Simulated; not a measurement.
# LaPt2, LDA with spin-orbit coupling: a self-consistent calculation at fixed positions

Program: an electronic-structure code (development build), plane waves with its own PAW datasets. The cell is a known structure type with other elements put in, at an estimated volume. It was generated, and needn't be a real material.

## Input

Lengths are in Å, energies in eV and positions fractional. Keys for the starting density, mixing and convergence are left out.

```yaml
crystal:
  lattice:
    - [0.0, 4.17418, 0.0]
    - [4.17418, 0.0, 0.0]
    - [2.08709, 2.08709, -4.912237]
  atoms:
    - { symbol: La, position: [0.0, 0.0, 0.0] }
    - { symbol: Pt, position: [0.75, 0.25, 0.5] }
    - { symbol: Pt, position: [0.25, 0.75, 0.5] }
kpoints:
  mp_grid: { grid: [5, 5, 4], shift: [0.5, 0.5, 0.5] }
magnetization:
  noncollinear: true
  spin_orbit: true
scf:
  occupations: { method: methfessel_paxton, width: 0.0244 }
hamiltonian:
  pseudopotentials: { kind: paw_fr }
  xc: lda
basis:
  ecutwfc: 420
```

## Result

- Free energy: -30638.5290 eV per cell, -10212.8430 eV per atom (its zero depends on the PAW datasets)
- Energy extrapolated to zero smearing: -30638.5289 eV per cell
- Valence electrons: 47
- k-points at the start of the run: 30
- Spin: spinor wavefunctions, with every site's spin moment under 0.01 μB

Electrons near each atom are the smooth valence density's integral over a sphere (radii in Å: La 1.40, Pt 1.40). The spheres may overlap, only waves up to 11 Å⁻¹ are summed, and the values aren't ionic charges.

| Atom | Electrons |
|---|---|
| La 1 | 8.12 |
| Pt 2 | 16.75 |
| Pt 3 | 16.75 |

Long-wave Fourier components of the smooth valence density, as its integral over the cell times exp(-iG·r), in electrons:

| h k l | d, Å | Re | Im |
|---|---|---|---|
| 0 0 1 | 4.912 | -22.6 | 0.00 |
| 0 1 0 | 3.842 | 5.64 | 0.00 |
| 0 1 1 | 3.842 | 5.64 | 0.00 |
| 1 0 0 | 3.842 | 5.64 | 0.00 |
| 1 0 1 | 3.842 | 5.64 | 0.00 |
| 1 1 1 | 2.952 | -17.3 | 0.00 |
| 1 -1 0 | 2.952 | -17.3 | 0.00 |
| 0 1 2 | 2.576 | 2.96 | 0.00 |
| 0 1 -1 | 2.576 | 2.96 | 0.00 |
| 1 0 2 | 2.576 | 2.96 | 0.00 |
| 1 0 -1 | 2.576 | 2.96 | 0.00 |
| 1 1 0 | 2.530 | 20.9 | 0.00 |
| 1 1 2 | 2.530 | 20.9 | 0.00 |
| 1 -1 1 | 2.530 | 20.9 | 0.00 |

This state isn't known to be the ground state.
